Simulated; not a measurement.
# Sn3PbTe4Zn, a composed functional +U: a self-consistent calculation at fixed positions

Program: an electronic-structure code (development build), plane waves with its own PAW datasets. The cell is a crystal's, with a point defect. It was generated, and needn't be a real material.

## Input

Lengths are in Å, energies in eV and positions fractional. Keys for the starting density, mixing and convergence are left out.

```yaml
crystal:
  lattice:
    - [-4.330522, 4.33783, 3.698505]
    - [4.320737, -4.347994, 3.698948]
    - [4.286548, 4.30402, -3.710371]
  atoms:
    - { symbol: Sn, position: [0.506301, 0.00388, 0.495612] }
    - { symbol: Sn, position: [0.997052, 0.49817, 0.500399] }
    - { symbol: Pb, position: [0.500883, 0.502908, 0.00115] }
    - { symbol: Sn, position: [0.98649, 0.994276, 0.003404] }
    - { symbol: Te, position: [0.427684, 0.418585, 0.354493] }
    - { symbol: Te, position: [0.583363, 0.947648, 0.997949] }
    - { symbol: Te, position: [0.039615, 0.045885, 0.631961] }
    - { symbol: Te, position: [0.942447, 0.572079, 0.995509] }
    - { symbol: Zn, position: [0.607521, 0.289276, 0.164741] }
kpoints:
  mp_grid: { grid: [3, 3, 3], shift: [0.0, 0.0, 0.5] }
magnetization:
  spin_polarized: false
scf:
  occupations: { method: fermi_dirac }
  lower_state_search: "off"
hamiltonian:
  pseudopotentials: { kind: paw }
  xc: { exchange: r2scan, correlation: pbesol }
  hubbard:
    projectors: all-electron-ortho-atomic
    sites: [{ species: Zn, l: d, u_eff: 5.48 }]
basis:
  ecutwfc: 500
```

## Result

- Free energy: -61423.3839 eV per cell, -6824.8204 eV per atom (its zero depends on the PAW datasets)
- Energy extrapolated to zero smearing: -61423.3012 eV per cell
- Valence electrons: 132
- k-points at the start of the run: 14
- Spin: not polarised

Electrons near each atom are the smooth valence density's integral over a sphere (radii in Å: Sn 1.40, Pb 1.40, Te 1.40, Zn 1.40). The spheres may overlap, only waves up to 11 Å⁻¹ are summed, and the values aren't ionic charges.

| Atom | Electrons |
|---|---|
| Sn 1 | 11.90 |
| Sn 2 | 12.06 |
| Pb 3 | 12.14 |
| Sn 4 | 12.22 |
| Te 5 | 14.22 |
| Te 6 | 14.27 |
| Te 7 | 14.07 |
| Te 8 | 14.09 |
| Zn 9 | 11.94 |

Eigenvalues of the Hubbard occupation matrices (for one spin):

- Zn 9 3d: 0.99 0.99 1.00 1.00 1.00

Long-wave Fourier components of the smooth valence density, as its integral over the cell times exp(-iG·r), in electrons:

| h k l | d, Å | Re | Im |
|---|---|---|---|
| 1 -1 0 | 6.130 | 4.21 | -8.91 |
| 0 0 1 | 6.067 | 15.1 | -10.1 |
| 0 1 -1 | 5.627 | 9.49 | -7.75 |
| 1 0 -1 | 5.617 | -7.94 | -5.63 |
| 1 0 0 | 5.612 | -6.09 | 10.6 |
| 0 1 0 | 5.603 | -0.62 | -10.3 |
| 1 -1 1 | 4.321 | -1.30 | -1.12 |
| 1 -1 -1 | 4.303 | 15.7 | -6.16 |
| 1 1 -1 | 3.699 | -7.23 | 9.75 |
| 1 -2 1 | 3.436 | 3.01 | 20.0 |
| 2 -1 0 | 3.432 | 7.15 | -21.7 |
| 2 -1 -1 | 3.429 | -0.64 | -19.9 |
| 1 -2 0 | 3.426 | 9.80 | 26.8 |
| 0 1 -2 | 3.417 | 9.46 | 30.7 |

This state isn't known to be the ground state.
